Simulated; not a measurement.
# B2Ru3La, PBE0: a self-consistent calculation at fixed positions

Program: an electronic-structure code (development build), plane waves with its own PAW datasets. The cell matches entry 1510741 of the Crystallography Open Database, at 0.988 times its volume per atom.

## Input

Lengths are in Å, energies in eV and positions fractional. Keys for the starting density, mixing and convergence are left out.

```yaml
crystal:
  lattice:
    - [5.5826387, 0.0, 0.0]
    - [-2.79131935, 4.83470456, 0.0]
    - [0.0, 0.0, 2.99400748]
  atoms:
    - { symbol: B, position: [0.3333, 0.6667, 0.0], spin: 0.0 }
    - { symbol: B, position: [0.6666, 0.3333, 0.0], spin: 0.0 }
    - { symbol: Ru, position: [0.5, 0.0, 0.5], spin: 2.0 }
    - { symbol: Ru, position: [0.5, 0.5, 0.5], spin: 2.0 }
    - { symbol: Ru, position: [0.0, 0.5, 0.5], spin: 2.0 }
    - { symbol: La, position: [0.0, 0.0, 0.0], spin: 0.0 }
kpoints:
  mp_grid: { grid: [2, 2, 4], shift: [0, 0, 0] }
magnetization:
  spin_polarized: true
scf:
  occupations: { method: fermi_dirac }
hamiltonian:
  pseudopotentials: { kind: paw }
  xc: pbe0
basis:
  ecutwfc: 420
```

## Result

The hybrid ran on the mesh above. Its free energy and density were then corrected to a 4×4×6 mesh, by adding the change that a PBE run showed between the two meshes.

- Free energy: -24208.1912 eV per cell, -4034.6985 eV per atom (its zero depends on the PAW datasets)
- Valence electrons: 65
- k-points at the start of the run: 9
- Spin: collinear, with every site's spin moment under 0.01 μB

Electrons near each atom are the smooth valence density's integral over a sphere (radii in Å: B 1.15, Ru 1.40, La 1.40). The spheres may overlap, only waves up to 11 Å⁻¹ are summed, and the values aren't ionic charges.

| Atom | Electrons |
|---|---|
| B 1 | 3.11 |
| B 2 | 3.11 |
| Ru 3 | 15.53 |
| Ru 4 | 15.53 |
| Ru 5 | 15.53 |
| La 6 | 8.36 |

Long-wave Fourier components of the smooth valence density, as the integral over the cell of the density times exp(-iG·r), in electrons:

| h k l | d, Å | Re | Im |
|---|---|---|---|
| 1 0 0 | 4.835 | -8.09 | 0.00 |
| 1 -1 0 | 4.835 | -8.09 | 0.00 |
| 0 1 0 | 4.835 | -8.09 | 0.00 |
| 0 0 1 | 2.994 | -22.2 | 0.00 |
| 2 -1 0 | 2.791 | -3.35 | 0.00 |
| 1 1 0 | 2.791 | -3.36 | 0.00 |
| 1 -2 0 | 2.791 | -3.36 | 0.00 |
| 1 0 1 | 2.545 | 9.98 | 0.00 |
| 1 0 -1 | 2.545 | 9.98 | 0.00 |
| 1 -1 1 | 2.545 | 9.98 | 0.00 |
| 1 -1 -1 | 2.545 | 9.98 | 0.00 |
| 0 1 1 | 2.545 | 9.98 | 0.00 |
| 0 1 -1 | 2.545 | 9.98 | 0.00 |
| 2 0 0 | 2.417 | 24.3 | 0.00 |

This state isn't known to be the ground state.
